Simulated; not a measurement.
# O12K4Mo2Fe2, PBE +U: a self-consistent calculation at fixed positions

Program: an electronic-structure code (development build), plane waves with its own PAW datasets. The cell is a known structure type with other elements put in, at an estimated volume. It was generated, and needn't be a real material.

## Input

Lengths are in Å, energies in eV and positions fractional. Keys for the starting density, mixing and convergence are left out.

```yaml
crystal:
  lattice:
    - [0.0, 8.15055026, 8.15055026]
    - [4.07527513, 0.0, 4.07527513]
    - [4.07527513, 4.07527513, 0.0]
  atoms:
    - { symbol: O, position: [0.3693, 0.2614, 0.2614], spin: 0.0 }
    - { symbol: O, position: [0.8693, 0.2614, 0.2614], spin: 0.0 }
    - { symbol: O, position: [0.1307, 0.7386, 0.2614], spin: 0.0 }
    - { symbol: O, position: [0.6307, 0.7386, 0.2614], spin: 0.0 }
    - { symbol: O, position: [0.1307, 0.7386, 0.7386], spin: 0.0 }
    - { symbol: O, position: [0.6307, 0.7386, 0.7386], spin: 0.0 }
    - { symbol: O, position: [0.3693, 0.2614, 0.7386], spin: 0.0 }
    - { symbol: O, position: [0.8693, 0.2614, 0.7386], spin: 0.0 }
    - { symbol: O, position: [0.1307, 0.2614, 0.7386], spin: 0.0 }
    - { symbol: O, position: [0.6307, 0.2614, 0.7386], spin: 0.0 }
    - { symbol: O, position: [0.3693, 0.7386, 0.2614], spin: 0.0 }
    - { symbol: O, position: [0.8693, 0.7386, 0.2614], spin: 0.0 }
    - { symbol: K, position: [0.125, 0.25, 0.25], spin: 0.0 }
    - { symbol: K, position: [0.625, 0.25, 0.25], spin: 0.0 }
    - { symbol: K, position: [0.375, 0.75, 0.75], spin: 0.0 }
    - { symbol: K, position: [0.875, 0.75, 0.75], spin: 0.0 }
    - { symbol: Mo, position: [0.25, 0.5, 0.5], spin: 2.0 }
    - { symbol: Mo, position: [0.75, 0.5, 0.5], spin: 2.0 }
    - { symbol: Fe, position: [0.0, 0.0, 0.0], spin: 4.0 }
    - { symbol: Fe, position: [0.5, 0.0, 0.0], spin: 4.0 }
kpoints:
  mp_grid: { grid: [2, 4, 4], shift: [0.5, 0.0, 0.0] }
magnetization:
  spin_polarized: true
scf:
  occupations: { method: fermi_dirac }
hamiltonian:
  pseudopotentials: { kind: paw }
  xc: pbe
  hubbard:
    projectors: all-electron-ortho-atomic
    sites: [{ species: Fe, l: d, u: 6.74, j: 0.42 }]
basis:
  ecutwfc: 420
```

## Result

- Free energy: -31830.3930 eV per cell, -1591.5196 eV per atom (its zero depends on the PAW datasets)
- Energy extrapolated to zero smearing: -31830.2660 eV per cell
- Valence electrons: 168
- k-points at the start of the run: 5
- Spin: collinear
- Total spin moment of the cell: about 11.7 μB

Electrons near each atom are the smooth valence density's integral over a sphere (radii in Å: O 0.95, K 1.40, Mo 1.40, Fe 1.40). The spheres may overlap, only waves up to 11 Å⁻¹ are summed, and the values aren't ionic charges. The spin moments are the program's own, from other spheres that don't overlap.

| Atom | Electrons | Spin moment, μB |
|---|---|---|
| O 1 | 5.63 | 0.23 |
| O 2 | 5.63 | 0.23 |
| O 3 | 5.63 | 0.23 |
| O 4 | 5.63 | 0.23 |
| O 5 | 5.63 | 0.23 |
| O 6 | 5.63 | 0.23 |
| O 7 | 5.63 | 0.23 |
| O 8 | 5.63 | 0.23 |
| O 9 | 5.63 | 0.23 |
| O 10 | 5.63 | 0.23 |
| O 11 | 5.63 | 0.23 |
| O 12 | 5.63 | 0.23 |
| K 13 | 7.89 | 0.00 |
| K 14 | 7.89 | 0.00 |
| K 15 | 7.89 | 0.00 |
| K 16 | 7.89 | 0.00 |
| Mo 17 | 13.43 | -0.02 |
| Mo 18 | 13.43 | -0.02 |
| Fe 19 | 15.03 | 4.09 |
| Fe 20 | 15.03 | 4.09 |

Long-wave Fourier components of the smooth valence density, as its integral over the cell times exp(-iG·r), in electrons:

| h k l | d, Å | Re | Im |
|---|---|---|---|
| 0 0 1 | 4.706 | 1.21 | 0.00 |
| 0 1 0 | 4.706 | 1.21 | 0.00 |
| 2 0 0 | 4.706 | 1.21 | 0.00 |
| 2 1 1 | 4.706 | 1.21 | 0.00 |
| 0 1 1 | 4.075 | 39.9 | 0.00 |
| 2 0 1 | 4.075 | 39.9 | 0.00 |
| 2 1 0 | 4.075 | 39.9 | 0.00 |
| 2 -1 0 | 2.882 | 38.2 | 0.00 |
| 0 1 -1 | 2.882 | 38.2 | 0.00 |
| 2 0 -1 | 2.882 | 38.2 | 0.00 |
| 2 1 2 | 2.882 | 38.2 | 0.00 |
| 2 2 1 | 2.882 | 38.2 | 0.00 |
| 4 1 1 | 2.882 | 38.2 | 0.00 |
| 0 2 1 | 2.458 | 8.85 | 0.00 |

This state isn't known to be the ground state.
